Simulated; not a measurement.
# S4Nb2Na2, r2SCAN with spin-orbit coupling: a self-consistent calculation at fixed positions

Program: an electronic-structure code (development build), plane waves with its own PAW datasets. The cell is strained, with displaced atoms. It was generated, and needn't be a real material.

## Input

Lengths are in Å, energies in eV and positions fractional. Keys for the starting density, mixing and convergence are left out.

```yaml
crystal:
  lattice:
    - [1.685992, 2.919414, -0.001983]
    - [-1.683268, 2.917841, -0.003059]
    - [0.004642, -0.012556, 14.539597]
  atoms:
    - { symbol: S, position: [0.404572, 0.34433, 0.133637] }
    - { symbol: S, position: [0.649304, 0.768844, 0.636147] }
    - { symbol: S, position: [0.278051, 0.39415, 0.358203] }
    - { symbol: S, position: [0.684347, 0.631617, 0.846405] }
    - { symbol: Nb, position: [0.984208, 0.919478, 0.258006], spin: 1, spin_axis: [0.00032, -0.00086, 1.0] }
    - { symbol: Nb, position: [0.980184, 0.987489, 0.751251], spin: 1, spin_axis: [0.00032, -0.00086, 1.0] }
    - { symbol: Na, position: [0.044801, 0.065762, 0.991061] }
    - { symbol: Na, position: [0.011646, 0.04813, 0.504762] }
kpoints:
  mp_grid: { grid: [6, 6, 2], shift: [0.0, 0.0, 0.0] }
magnetization:
  noncollinear: true
  spin_orbit: true
scf:
  occupations: { method: fermi_dirac }
hamiltonian:
  pseudopotentials: { kind: paw_fr }
  xc: r2scan
basis:
  ecutwfc: 500
```

## Result

- Free energy: -15724.2402 eV per cell, -1965.5300 eV per atom (its zero depends on the PAW datasets)
- Energy extrapolated to zero smearing: -15724.2314 eV per cell
- Valence electrons: 68
- k-points at the start of the run: 72
- Spin: spinor wavefunctions, with every site's spin moment under 0.01 μB

Electrons near each atom are the smooth valence density's integral over a sphere (radii in Å: S 1.32, Nb 1.40, Na 1.40). The spheres may overlap, only waves up to 11 Å⁻¹ are summed, and the values aren't ionic charges.

| Atom | Electrons |
|---|---|
| S 1 | 5.43 |
| S 2 | 5.55 |
| S 3 | 5.77 |
| S 4 | 5.73 |
| Nb 5 | 11.54 |
| Nb 6 | 11.60 |
| Na 7 | 8.34 |
| Na 8 | 8.38 |

Long-wave Fourier components of the smooth valence density, as the integral over the cell of the density times exp(-iG·r), in electrons:

| h k l | d, Å | Re | Im |
|---|---|---|---|
| 0 0 1 | 14.540 | -0.81 | 1.08 |
| 0 0 2 | 7.270 | -10.5 | 1.33 |
| 0 0 3 | 4.846 | 0.92 | 0.74 |
| 0 0 4 | 3.635 | 17.4 | -3.23 |
| 1 0 0 | 2.919 | 20.9 | -0.40 |
| 1 1 0 | 2.919 | 18.5 | -0.42 |
| 0 1 0 | 2.917 | 19.7 | -0.19 |
| 0 0 5 | 2.908 | -0.85 | 2.84 |
| 1 1 -1 | 2.862 | -8.57 | -2.16 |
| 1 0 -1 | 2.862 | 5.04 | -1.26 |
| 1 0 1 | 2.862 | -7.48 | -0.25 |
| 0 1 -1 | 2.861 | 1.81 | -4.58 |
| 1 1 1 | 2.861 | 9.15 | -2.28 |
| 0 1 1 | 2.859 | -4.47 | 0.97 |

This state isn't known to be the ground state.
